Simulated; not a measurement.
# Ni4Mn11FeN4, r2SCAN: a self-consistent calculation at fixed positions

Program: an electronic-structure code (development build), plane waves with its own PAW datasets. The cell is a crystal's, with a point defect. It was generated, and needn't be a real material.

## Input

Lengths are in Å, energies in eV and positions fractional. Keys for the starting density, mixing and convergence are left out.

```yaml
crystal:
  lattice:
    - [3.990334, -0.05617, -3.969236]
    - [-0.095709, 7.916728, 0.016632]
    - [3.977787, -0.039538, 3.956688]
  atoms:
    - { symbol: Ni, position: [0.990098, 0.005579, 0.983482], spin: 2.0 }
    - { symbol: Ni, position: [0.992239, 0.495775, 0.01311], spin: 2.0 }
    - { symbol: Ni, position: [0.497566, 0.997583, 0.489317], spin: 2.0 }
    - { symbol: Ni, position: [0.510741, 0.496689, 0.500416], spin: 2.0 }
    - { symbol: Mn, position: [0.231808, 0.2439, 0.759278], spin: 4.5 }
    - { symbol: Mn, position: [0.258914, 0.769745, 0.735818], spin: 4.5 }
    - { symbol: Mn, position: [0.73939, 0.234924, 0.237107], spin: 4.5 }
    - { symbol: Mn, position: [0.768257, 0.757672, 0.24502], spin: 4.5 }
    - { symbol: Mn, position: [0.994069, 0.010918, 0.488537], spin: 4.5 }
    - { symbol: Mn, position: [0.004752, 0.502816, 0.50581], spin: 4.5 }
    - { symbol: Fe, position: [0.479781, 0.001274, 0.983656], spin: 4.0 }
    - { symbol: Mn, position: [0.497568, 0.504514, 0.993805], spin: 4.5 }
    - { symbol: Mn, position: [0.231129, 0.25351, 0.243916], spin: 4.5 }
    - { symbol: Mn, position: [0.255558, 0.768667, 0.252391], spin: 4.5 }
    - { symbol: Mn, position: [0.749365, 0.239653, 0.749806], spin: 4.5 }
    - { symbol: Mn, position: [0.736476, 0.766512, 0.75704], spin: 4.5 }
    - { symbol: "N", position: [0.003046, 0.268254, 0.479098] }
    - { symbol: "N", position: [0.99532, 0.752791, 0.521596] }
    - { symbol: "N", position: [0.482926, 0.254759, 0.025938] }
    - { symbol: "N", position: [0.50464, 0.770087, 0.004718] }
kpoints:
  mp_grid: { grid: [3, 3, 3], shift: [0.5, 0.5, 0.0] }
magnetization:
  spin_polarized: true
scf:
  occupations: { method: fermi_dirac }
hamiltonian:
  pseudopotentials: { kind: paw }
  xc: r2scan
basis:
  ecutwfc: 500
```

## Result

- Free energy: -72355.2310 eV per cell, -3617.7616 eV per atom (its zero depends on the PAW datasets)
- Energy extrapolated to zero smearing: -72355.0565 eV per cell
- Valence electrons: 273
- k-points at the start of the run: 14
- Spin: collinear

Electrons near each atom are the smooth valence density's integral over a sphere (radii in Å: Ni 1.38, Mn 1.40, Fe 1.40, N 1.02). The spheres may overlap, only waves up to 11 Å⁻¹ are summed, and the values aren't ionic charges. The spin moments are the program's own, from other spheres that don't overlap.

| Atom | Electrons | Spin moment, μB |
|---|---|---|
| Ni 1 | 17.53 | 0.84 |
| Ni 2 | 17.38 | 0.81 |
| Ni 3 | 17.49 | 0.85 |
| Ni 4 | 17.33 | 0.78 |
| Mn 5 | 14.51 | 3.34 |
| Mn 6 | 14.70 | 3.12 |
| Mn 7 | 14.76 | 3.03 |
| Mn 8 | 14.54 | 3.28 |
| Mn 9 | 14.57 | 3.30 |
| Mn 10 | 14.75 | 3.02 |
| Fe 11 | 16.02 | 2.63 |
| Mn 12 | 14.43 | 3.29 |
| Mn 13 | 15.06 | 2.89 |
| Mn 14 | 14.55 | 3.25 |
| Mn 15 | 14.40 | 3.43 |
| Mn 16 | 14.80 | 3.06 |
| N 17 | 5.22 | -0.09 |
| N 18 | 5.14 | -0.09 |
| N 19 | 5.18 | -0.09 |
| N 20 | 5.20 | -0.07 |

Long-wave Fourier components of the smooth valence density, as its integral over the cell times exp(-iG·r), in electrons:

| h k l | d, Å | Re | Im |
|---|---|---|---|
| 0 1 0 | 7.915 | 9.02 | -1.79 |
| 1 0 0 | 5.627 | 0.43 | 0.51 |
| 0 0 1 | 5.610 | 2.86 | -0.05 |
| 1 -1 0 | 4.630 | -1.49 | 3.49 |
| 0 1 -1 | 4.607 | 3.43 | -5.22 |
| 0 1 1 | 4.547 | 0.32 | 0.06 |
| 1 1 0 | 4.544 | -2.67 | -5.61 |
| 1 0 1 | 3.983 | -3.46 | -1.49 |
| 1 0 -1 | 3.963 | -3.24 | 2.66 |
| 0 2 0 | 3.958 | -0.12 | 5.31 |
| 1 -1 1 | 3.593 | -0.45 | 1.85 |
| 1 -1 -1 | 3.550 | 3.83 | -1.35 |
| 1 1 -1 | 3.538 | -6.51 | -2.97 |
| 1 1 1 | 3.524 | -0.35 | 0.70 |

This state isn't known to be the ground state.
